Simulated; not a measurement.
# Pd8Tb6, a composed functional: a self-consistent calculation at fixed positions

Program: an electronic-structure code (development build), plane waves with its own PAW datasets. The cell is a known structure type with other elements put in, at an estimated volume. It was generated, and needn't be a real material.

## Input

Lengths are in Å, energies in eV and positions fractional. Keys for the starting density, mixing and convergence are left out.

```yaml
crystal:
  lattice:
    - [-4.176842, 4.176842, 4.176842]
    - [4.176842, -4.176842, 4.176842]
    - [4.176842, 4.176842, -4.176842]
  atoms:
    - { symbol: Pd, position: [0.166, 0.166, 0.166] }
    - { symbol: Pd, position: [0.834, 0.5, 0.0] }
    - { symbol: Pd, position: [0.5, 0.0, 0.334] }
    - { symbol: Pd, position: [0.0, 0.834, 0.5] }
    - { symbol: Pd, position: [0.334, 0.5, 0.0] }
    - { symbol: Pd, position: [0.666, 0.666, 0.666] }
    - { symbol: Pd, position: [0.0, 0.334, 0.5] }
    - { symbol: Pd, position: [0.5, 0.0, 0.834] }
    - { symbol: Tb, position: [0.25, 0.625, 0.375] }
    - { symbol: Tb, position: [0.375, 0.25, 0.625] }
    - { symbol: Tb, position: [0.75, 0.875, 0.125] }
    - { symbol: Tb, position: [0.125, 0.75, 0.875] }
    - { symbol: Tb, position: [0.625, 0.375, 0.25] }
    - { symbol: Tb, position: [0.875, 0.125, 0.75] }
kpoints:
  mp_grid: { grid: [3, 3, 3], shift: [0.0, 0.0, 0.0] }
magnetization:
  spin_polarized: false
scf:
  occupations: { method: fermi_dirac }
  lower_state_search: "off"
hamiltonian:
  pseudopotentials: { kind: paw }
  xc: { exchange: { pbe: 0.42, slater: 0.58 }, correlation: pbe }
basis:
  ecutwfc: 420
```

## Result

- Free energy: -113597.5089 eV per cell, -8114.1078 eV per atom (its zero depends on the PAW datasets)
- Energy extrapolated to zero smearing: -113594.9979 eV per cell
- Valence electrons: 258
- k-points at the start of the run: 4
- Spin: not polarised

Electrons near each atom are the smooth valence density's integral over a sphere (radii in Å: Pd 1.40, Tb 1.40). The spheres may overlap, only waves up to 11 Å⁻¹ are summed, and the values aren't ionic charges.

| Atom | Electrons |
|---|---|
| Pd 1 | 17.29 |
| Pd 2 | 17.29 |
| Pd 3 | 17.29 |
| Pd 4 | 17.29 |
| Pd 5 | 17.29 |
| Pd 6 | 17.29 |
| Pd 7 | 17.29 |
| Pd 8 | 17.29 |
| Tb 9 | 16.96 |
| Tb 10 | 16.96 |
| Tb 11 | 16.96 |
| Tb 12 | 16.96 |
| Tb 13 | 16.96 |
| Tb 14 | 16.96 |

Long-wave Fourier components of the smooth valence density, as its integral over the cell times exp(-iG·r), in electrons:

| h k l | d, Å | Re | Im |
|---|---|---|---|
| 0 1 1 | 3.410 | -12.6 | 13.7 |
| 0 1 -2 | 3.410 | -12.6 | 13.7 |
| 0 2 -1 | 3.410 | 12.6 | 13.7 |
| 1 0 1 | 3.410 | -12.6 | 13.7 |
| 1 0 -2 | 3.410 | 12.6 | -13.7 |
| 1 1 0 | 3.410 | -12.6 | 13.7 |
| 1 1 -2 | 3.410 | 12.6 | -13.7 |
| 1 -2 0 | 3.410 | -12.6 | 13.7 |
| 1 -2 1 | 3.410 | 12.6 | -13.7 |
| 2 0 -1 | 3.410 | -12.6 | -13.7 |
| 2 -1 0 | 3.410 | 12.6 | 13.7 |
| 2 -1 -1 | 3.410 | 12.6 | 13.7 |
| 0 0 2 | 2.954 | 0.27 | 0.00 |
| 0 2 0 | 2.954 | 0.27 | 0.00 |

This state isn't known to be the ground state.
